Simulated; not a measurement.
# Al2W2O8, PBE: a self-consistent calculation at fixed positions

Program: an electronic-structure code (development build), plane waves with its own PAW datasets. The cell is disordered. It was generated, and needn't be a real material.

## Input

Lengths are in Å, energies in eV and positions fractional. Keys for the starting density, mixing and convergence are left out.

```yaml
crystal:
  lattice:
    - [5.138076, 0.73692, -0.125436]
    - [1.015033, 5.151451, 0.478757]
    - [-0.439985, 1.129775, 4.934419]
  atoms:
    - { symbol: Al, position: [0.529614, 0.917537, 0.756821] }
    - { symbol: Al, position: [0.311606, 0.423897, 0.394634] }
    - { symbol: W, position: [0.98157, 0.054805, 0.713483] }
    - { symbol: W, position: [0.740153, 0.360904, 0.10178] }
    - { symbol: O, position: [0.898475, 0.622604, 0.715686] }
    - { symbol: O, position: [0.181173, 0.320142, 0.917204] }
    - { symbol: O, position: [0.491144, 0.048931, 0.146047] }
    - { symbol: O, position: [0.36065, 0.597489, 0.713572] }
    - { symbol: O, position: [0.607346, 0.717077, 0.450266] }
    - { symbol: O, position: [0.272607, 0.998307, 0.37895] }
    - { symbol: O, position: [0.790371, 0.776597, 0.148618] }
    - { symbol: O, position: [0.074036, 0.864116, 0.212986] }
kpoints:
  mp_grid: { grid: [4, 4, 4], shift: [0.0, 0.5, 0.5] }
magnetization:
  spin_polarized: false
scf:
  occupations: { method: fermi_dirac }
  lower_state_search: "off"
hamiltonian:
  pseudopotentials: { kind: paw }
  xc: pbe
basis:
  ecutwfc: 420
```

## Result

- Free energy: -26354.7304 eV per cell, -2196.2275 eV per atom (its zero depends on the PAW datasets)
- Energy extrapolated to zero smearing: -26354.6164 eV per cell
- Valence electrons: 82
- k-points at the start of the run: 32
- Spin: not polarised

Electrons near each atom are the smooth valence density's integral over a sphere (radii in Å: Al 1.40, W 1.40, O 0.95). The spheres may overlap, only waves up to 11 Å⁻¹ are summed, and the values aren't ionic charges.

| Atom | Electrons |
|---|---|
| Al 1 | 2.68 |
| Al 2 | 2.05 |
| W 3 | 12.07 |
| W 4 | 12.03 |
| O 5 | 5.52 |
| O 6 | 5.47 |
| O 7 | 5.53 |
| O 8 | 5.53 |
| O 9 | 5.47 |
| O 10 | 5.57 |
| O 11 | 5.55 |
| O 12 | 5.53 |

Long-wave Fourier components of the smooth valence density, as its integral over the cell times exp(-iG·r), in electrons:

| h k l | d, Å | Re | Im |
|---|---|---|---|
| 1 0 0 | 4.817 | 6.63 | 5.48 |
| 0 0 1 | 4.776 | 5.77 | -1.21 |
| 0 1 0 | 4.697 | 6.22 | 3.07 |
| 1 1 0 | 4.223 | 3.30 | -9.38 |
| 0 1 1 | 4.102 | -2.91 | -17.1 |
| 1 0 -1 | 3.769 | -3.43 | -3.60 |
| 1 1 1 | 3.396 | -4.96 | 9.61 |
| 1 0 1 | 3.109 | 7.37 | 14.3 |
| 1 1 -1 | 2.974 | 0.11 | 0.84 |
| 1 -1 -1 | 2.907 | 9.76 | -11.2 |
| 0 1 -1 | 2.900 | -5.87 | -2.92 |
| 1 -1 0 | 2.878 | 7.46 | -5.37 |
| 2 1 0 | 2.557 | 7.57 | 0.92 |
| 1 2 0 | 2.503 | -1.39 | -5.33 |

This state isn't known to be the ground state.
